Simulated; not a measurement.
# Pb4Mg4Na2, r2SCAN: a self-consistent calculation at fixed positions

Program: an electronic-structure code (development build), plane waves with its own PAW datasets. The cell is a known structure type with other elements put in, then strained and with its atoms displaced. It was generated, and needn't be a real material.

## Input

Lengths are in Å, energies in eV and positions fractional. Keys for the starting density, mixing and convergence are left out.

```yaml
crystal:
  lattice:
    - [4.806923, 0.005404, -0.042116]
    - [0.005404, 4.88031, 0.033888]
    - [-0.102006, 0.082077, 11.731363]
  atoms:
    - { symbol: Pb, position: [0.037241, 0.439876, 0.886236] }
    - { symbol: Pb, position: [0.548818, 0.01359, 0.111155] }
    - { symbol: Mg, position: [0.962676, 0.981316, 0.002684] }
    - { symbol: Mg, position: [0.48972, 0.544286, 0.000334] }
    - { symbol: Mg, position: [0.989406, 0.472073, 0.665835] }
    - { symbol: Mg, position: [0.528068, 0.008101, 0.37863] }
    - { symbol: Na, position: [0.024228, 0.486121, 0.247292] }
    - { symbol: Na, position: [0.526498, 0.941812, 0.735402] }
    - { symbol: Pb, position: [0.008117, 0.064403, 0.498623] }
    - { symbol: Pb, position: [0.48049, 0.482627, 0.501313] }
kpoints:
  mp_grid: { grid: [4, 4, 2], shift: [0.5, 0.0, 0.0] }
magnetization:
  spin_polarized: false
scf:
  occupations: { method: fermi_dirac, width: 0.015 }
  lower_state_search: "off"
hamiltonian:
  pseudopotentials: { kind: paw }
  xc: r2scan
basis:
  ecutwfc: 500
```

## Result

- Free energy: -58365.4511 eV per cell, -5836.5451 eV per atom (its zero depends on the PAW datasets)
- Energy extrapolated to zero smearing: -58365.4501 eV per cell
- Valence electrons: 114
- k-points at the start of the run: 16
- Spin: not polarised

Electrons near each atom are the smooth valence density's integral over a sphere (radii in Å: Pb 1.40, Mg 1.40, Na 1.40). The spheres may overlap, only waves up to 11 Å⁻¹ are summed, and the values aren't ionic charges.

| Atom | Electrons |
|---|---|
| Pb 1 | 12.33 |
| Pb 2 | 12.29 |
| Mg 3 | 9.17 |
| Mg 4 | 9.05 |
| Mg 5 | 8.96 |
| Mg 6 | 8.96 |
| Na 7 | 8.15 |
| Na 8 | 8.16 |
| Pb 9 | 12.18 |
| Pb 10 | 12.15 |

Long-wave Fourier components of the smooth valence density, as its integral over the cell times exp(-iG·r), in electrons:

| h k l | d, Å | Re | Im |
|---|---|---|---|
| 0 0 1 | 11.729 | 0.49 | 1.61 |
| 0 0 2 | 5.865 | 24.8 | -0.87 |
| 0 1 0 | 4.880 | -0.18 | -6.88 |
| 1 0 0 | 4.806 | 0.19 | 2.46 |
| 0 1 1 | 4.528 | -1.44 | -5.91 |
| 0 1 -1 | 4.483 | -0.53 | 17.1 |
| 1 0 -1 | 4.475 | 0.55 | -8.22 |
| 1 0 1 | 4.420 | 4.07 | 12.7 |
| 0 0 3 | 3.910 | 1.47 | -6.26 |
| 0 1 2 | 3.777 | 6.99 | -7.61 |
| 1 0 -2 | 3.750 | -8.89 | -4.75 |
| 0 1 -2 | 3.726 | 2.26 | 0.73 |
| 1 0 2 | 3.686 | -0.53 | 3.90 |
| 1 1 0 | 3.429 | -14.2 | 0.19 |

This state isn't known to be the ground state.
